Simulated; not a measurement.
# Se2Cr2, r2SCAN with spin-orbit coupling: a self-consistent calculation at fixed positions

Program: an electronic-structure code (development build), plane waves with its own PAW datasets. The cell is a known structure type with other elements put in, at an estimated volume. It was generated, and needn't be a real material.

## Input

Lengths are in Å, energies in eV and positions fractional. Keys for the starting density, mixing and convergence are left out.

```yaml
crystal:
  lattice:
    - [1.826586, 3.163738, 0.0]
    - [-1.826586, 3.163738, 0.0]
    - [0.0, 0.0, 5.24765]
  atoms:
    - { symbol: Se, position: [0.3333, 0.3334, 0.25] }
    - { symbol: Se, position: [0.6666, 0.6667, 0.75] }
    - { symbol: Cr, position: [0.0, 0.0, 0.0], spin: 3, spin_axis: [0.0, 0.0, 1.0] }
    - { symbol: Cr, position: [0.0, 0.0, 0.5], spin: -3, spin_axis: [0.0, 0.0, 1.0] }
kpoints:
  mp_grid: { grid: [6, 6, 4], shift: [0.0, 0.0, 0.5] }
magnetization:
  noncollinear: true
  spin_orbit: true
scf:
  occupations: { method: fermi_dirac }
hamiltonian:
  pseudopotentials: { kind: paw_fr }
  xc: r2scan
basis:
  ecutwfc: 500
```

## Result

- Free energy: -17714.5928 eV per cell, -4428.6482 eV per atom (its zero depends on the PAW datasets)
- Energy extrapolated to zero smearing: -17714.5319 eV per cell
- Valence electrons: 60
- k-points at the start of the run: 52
- Spin: spinor wavefunctions
- Total spin moment of the cell: about (0.0, 0.0, 0.0) μB

Electrons near each atom are the smooth valence density's integral over a sphere (radii in Å: Se 1.40, Cr 1.40). The spheres may overlap, only waves up to 11 Å⁻¹ are summed, and the values aren't ionic charges. The spin moments are the program's own, under a smooth weight round each atom that overlaps its neighbours', so an atom can show some of a neighbour's spin and they needn't add up to the total.

| Atom | Electrons | Spin moment (x, y, z), μB |
|---|---|---|
| Se 1 | 15.48 | 0.00, 0.00, 0.00 |
| Se 2 | 15.48 | 0.00, 0.00, 0.00 |
| Cr 3 | 13.66 | 0.00, 0.00, 2.78 |
| Cr 4 | 13.66 | 0.00, 0.00, -2.78 |

Long-wave Fourier components of the smooth valence density, as its integral over the cell times exp(-iG·r), in electrons:

| h k l | d, Å | Re | Im |
|---|---|---|---|
| 1 0 0 | 3.164 | 8.22 | 0.00 |
| 0 1 0 | 3.164 | 8.22 | 0.00 |
| 1 1 0 | 3.164 | 8.23 | 0.00 |
| 1 0 1 | 2.709 | -17.6 | -0.01 |
| 1 0 -1 | 2.709 | 17.6 | 0.01 |
| 0 1 1 | 2.709 | -17.6 | 0.01 |
| 0 1 -1 | 2.709 | 17.6 | -0.01 |
| 1 1 1 | 2.709 | 17.6 | 0.00 |
| 1 1 -1 | 2.709 | -17.6 | 0.00 |
| 0 0 2 | 2.624 | -2.77 | 0.00 |
| 1 0 2 | 2.020 | 21.3 | 0.00 |
| 1 0 -2 | 2.020 | 21.3 | 0.00 |
| 0 1 2 | 2.020 | 21.3 | 0.00 |
| 0 1 -2 | 2.020 | 21.3 | 0.00 |

This state isn't known to be the ground state.
